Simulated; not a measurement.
# NaNbO3, PBE +U: a self-consistent calculation at fixed positions

Program: an electronic-structure code (development build), plane waves with its own PAW datasets. The cell is strained, with displaced atoms. It was generated, and needn't be a real material.

## Input

Lengths are in Å, energies in eV and positions fractional. Keys for the starting density, mixing and convergence are left out.

```yaml
crystal:
  lattice:
    - [3.966165, -0.001425, 0.000623]
    - [-0.001425, 3.96333, 0.000202]
    - [0.000623, 0.000202, 3.963188]
  atoms:
    - { symbol: Na, position: [0.985623, 0.997407, 3.7e-05] }
    - { symbol: Nb, position: [0.503044, 0.491057, 0.491291], spin: 1.0 }
    - { symbol: O, position: [0.494724, 0.490677, 0.00729] }
    - { symbol: O, position: [0.009946, 0.514884, 0.485453] }
    - { symbol: O, position: [0.531826, 0.009138, 0.44052] }
kpoints:
  mp_grid: { grid: [5, 5, 5], shift: [0.0, 0.0, 0.0] }
magnetization:
  spin_polarized: true
scf:
  occupations: { method: tetrahedron }
hamiltonian:
  pseudopotentials: { kind: paw }
  xc: pbe
  hubbard:
    sites: [{ species: Nb, l: d, u_eff: 0.8 }]
    projectors: all-electron-ortho-atomic
basis:
  ecutwfc: 420
```

## Result

- Free energy: -7744.9618 eV per cell, -1548.9924 eV per atom (its zero depends on the PAW datasets)
- Valence electrons: 40
- k-points at the start of the run: 63
- Spin: collinear, with every site's spin moment under 0.01 μB

Electrons near each atom are the smooth valence density's integral over a sphere (radii in Å: Na 1.40, Nb 1.40, O 0.95). The spheres may overlap, only waves up to 11 Å⁻¹ are summed, and the values aren't ionic charges.

| Atom | Electrons |
|---|---|
| Na 1 | 8.21 |
| Nb 2 | 12.04 |
| O 3 | 5.77 |
| O 4 | 5.76 |
| O 5 | 5.76 |

Eigenvalues of the Hubbard occupation matrices (spin up; spin down):

- Nb 2 4d: 0.29 0.29 0.29 0.35 0.35; 0.29 0.29 0.29 0.35 0.35

Long-wave Fourier components of the smooth valence density, as the integral over the cell of the density times exp(-iG·r), in electrons:

| h k l | d, Å | Re | Im |
|---|---|---|---|
| 1 0 0 | 3.966 | -6.20 | 1.36 |
| 0 1 0 | 3.963 | -6.23 | -0.48 |
| 0 0 1 | 3.963 | -5.88 | -3.10 |
| 1 -1 0 | 2.804 | 8.25 | 0.38 |
| 1 0 1 | 2.804 | 8.14 | 1.49 |
| 1 0 -1 | 2.803 | 7.56 | -1.88 |
| 0 1 1 | 2.803 | 8.41 | -0.61 |
| 1 1 0 | 2.803 | 8.38 | 3.12 |
| 0 1 -1 | 2.802 | 8.58 | 0.70 |
| 1 -1 1 | 2.289 | 11.8 | 1.52 |
| 1 -1 -1 | 2.289 | 11.5 | -0.84 |
| 1 1 1 | 2.288 | 11.9 | 0.50 |
| 1 1 -1 | 2.288 | 11.0 | -1.80 |
| 2 0 0 | 1.983 | 17.7 | -0.55 |

This state isn't known to be the ground state.
